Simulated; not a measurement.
# RhNb, PBE: a self-consistent calculation at fixed positions

Program: an electronic-structure code (development build), plane waves with its own PAW datasets. The cell is a known structure type with other elements put in, then strained and with its atoms displaced. It was generated, and needn't be a real material.

## Input

Lengths are in Å, energies in eV and positions fractional. Keys for the starting density, mixing and convergence are left out.

```yaml
crystal:
  lattice:
    - [3.178094, 0.019302, 0.026579]
    - [0.019302, 3.181051, -0.000497]
    - [0.026579, -0.000497, 3.163408]
  atoms:
    - { symbol: Rh, position: [0.002346, 0.984889, 0.996903] }
    - { symbol: Nb, position: [0.459863, 0.591359, 0.492968] }
kpoints:
  mp_grid: { grid: [6, 6, 6], shift: [0.0, 0.0, 0.5] }
magnetization:
  spin_polarized: false
scf:
  occupations: { method: fermi_dirac }
  lower_state_search: "off"
hamiltonian:
  pseudopotentials: { kind: paw }
  xc: pbe
basis:
  ecutwfc: 420
```

## Result

- Free energy: -10955.3913 eV per cell, -5477.6956 eV per atom (its zero depends on the PAW datasets)
- Energy extrapolated to zero smearing: -10955.3466 eV per cell
- Valence electrons: 30
- k-points at the start of the run: 108
- Spin: not polarised

Electrons near each atom are the smooth valence density's integral over a sphere (radii in Å: Rh 1.40, Nb 1.40). The spheres may overlap, only waves up to 11 Å⁻¹ are summed, and the values aren't ionic charges.

| Atom | Electrons |
|---|---|
| Rh 1 | 16.57 |
| Nb 2 | 11.53 |

Long-wave Fourier components of the smooth valence density, as its integral over the cell times exp(-iG·r), in electrons:

| h k l | d, Å | Re | Im |
|---|---|---|---|
| 0 1 0 | 3.181 | 5.15 | 5.06 |
| 1 0 0 | 3.178 | 4.25 | -2.00 |
| 0 0 1 | 3.163 | 4.02 | -0.10 |
| 1 1 0 | 2.262 | 12.2 | -0.81 |
| 1 0 1 | 2.261 | 12.3 | 1.38 |
| 0 1 -1 | 2.243 | 11.5 | -2.02 |
| 0 1 1 | 2.242 | 11.7 | -1.38 |
| 1 -1 0 | 2.235 | 10.8 | 2.43 |
| 1 0 -1 | 2.223 | 12.1 | 0.66 |
| 1 1 1 | 1.850 | 2.72 | 1.44 |
| 1 -1 1 | 1.836 | 3.67 | -2.90 |
| 1 1 -1 | 1.830 | 2.78 | 1.44 |
| 1 -1 -1 | 1.815 | 3.38 | -2.86 |
| 0 2 0 | 1.590 | 5.11 | -1.12 |

This state isn't known to be the ground state.
